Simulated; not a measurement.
# InKRb2F6, PBE0: a self-consistent calculation at fixed positions

Program: an electronic-structure code (development build), plane waves with its own PAW datasets. The cell matches entry 1529483 of the Crystallography Open Database, at 0.979 times its volume per atom.

## Input

Lengths are in Å, energies in eV and positions fractional. Keys for the starting density, mixing and convergence are left out.

```yaml
crystal:
  lattice:
    - [0.0, 6.37521, 0.0]
    - [6.37521, 0.0, 0.0]
    - [3.187605, 3.187605, -4.517865]
  atoms:
    - { symbol: In, position: [0.0, 0.0, 0.0] }
    - { symbol: K, position: [0.5, 0.5, 0.0] }
    - { symbol: Rb, position: [0.75, 0.25, 0.5] }
    - { symbol: Rb, position: [0.25, 0.75, 0.5] }
    - { symbol: F, position: [0.261, 0.807, 0.0] }
    - { symbol: F, position: [0.807, 0.739, 0.0] }
    - { symbol: F, position: [0.739, 0.193, 0.0] }
    - { symbol: F, position: [0.193, 0.261, 0.0] }
    - { symbol: F, position: [0.214, 0.214, 0.572] }
    - { symbol: F, position: [0.786, 0.786, 0.428] }
kpoints:
  mp_grid: { grid: [2, 2, 3], shift: [0, 0, 0] }
magnetization:
  spin_polarized: false
scf:
  occupations: { method: fermi_dirac }
hamiltonian:
  pseudopotentials: { kind: paw }
  xc: pbe0
basis:
  ecutwfc: 420
```

## Result

The hybrid ran on the mesh above. Its free energy and density were then corrected to a 4×4×4 mesh, by adding the change that a PBE run showed between the two meshes.

- Free energy: -18539.4544 eV per cell, -1853.9454 eV per atom (its zero depends on the PAW datasets)
- Valence electrons: 82
- k-points at the start of the run: 8
- Spin: not polarised

Electrons near each atom are the smooth valence density's integral over a sphere (radii in Å: In 1.40, K 1.40, Rb 1.40, F 0.96). The spheres may overlap, only waves up to 11 Å⁻¹ are summed, and the values aren't ionic charges.

| Atom | Electrons |
|---|---|
| In 1 | 12.05 |
| K 2 | 7.93 |
| Rb 3 | 7.44 |
| Rb 4 | 7.44 |
| F 5 | 6.76 |
| F 6 | 6.76 |
| F 7 | 6.76 |
| F 8 | 6.76 |
| F 9 | 6.79 |
| F 10 | 6.79 |

Long-wave Fourier components of the smooth valence density, as its integral over the cell times exp(-iG·r), in electrons:

| h k l | d, Å | Re | Im |
|---|---|---|---|
| 0 1 0 | 5.209 | 9.83 | 0.00 |
| 0 1 1 | 5.209 | 9.83 | 0.00 |
| 1 0 0 | 5.209 | 9.83 | 0.00 |
| 1 0 1 | 5.209 | 9.83 | 0.00 |
| 0 0 1 | 4.518 | 18.5 | 0.00 |
| 1 1 1 | 4.508 | 16.4 | 0.00 |
| 1 -1 0 | 4.508 | 16.4 | 0.00 |
| 1 1 0 | 3.191 | 11.3 | 0.00 |
| 1 1 2 | 3.191 | 11.3 | 0.00 |
| 1 -1 1 | 3.191 | 11.3 | 0.00 |
| 1 -1 -1 | 3.191 | 11.3 | 0.00 |
| 0 2 1 | 3.188 | 13.6 | 0.00 |
| 2 0 1 | 3.188 | 13.6 | 0.00 |
| 0 1 2 | 2.723 | -1.36 | 0.00 |

This state isn't known to be the ground state.
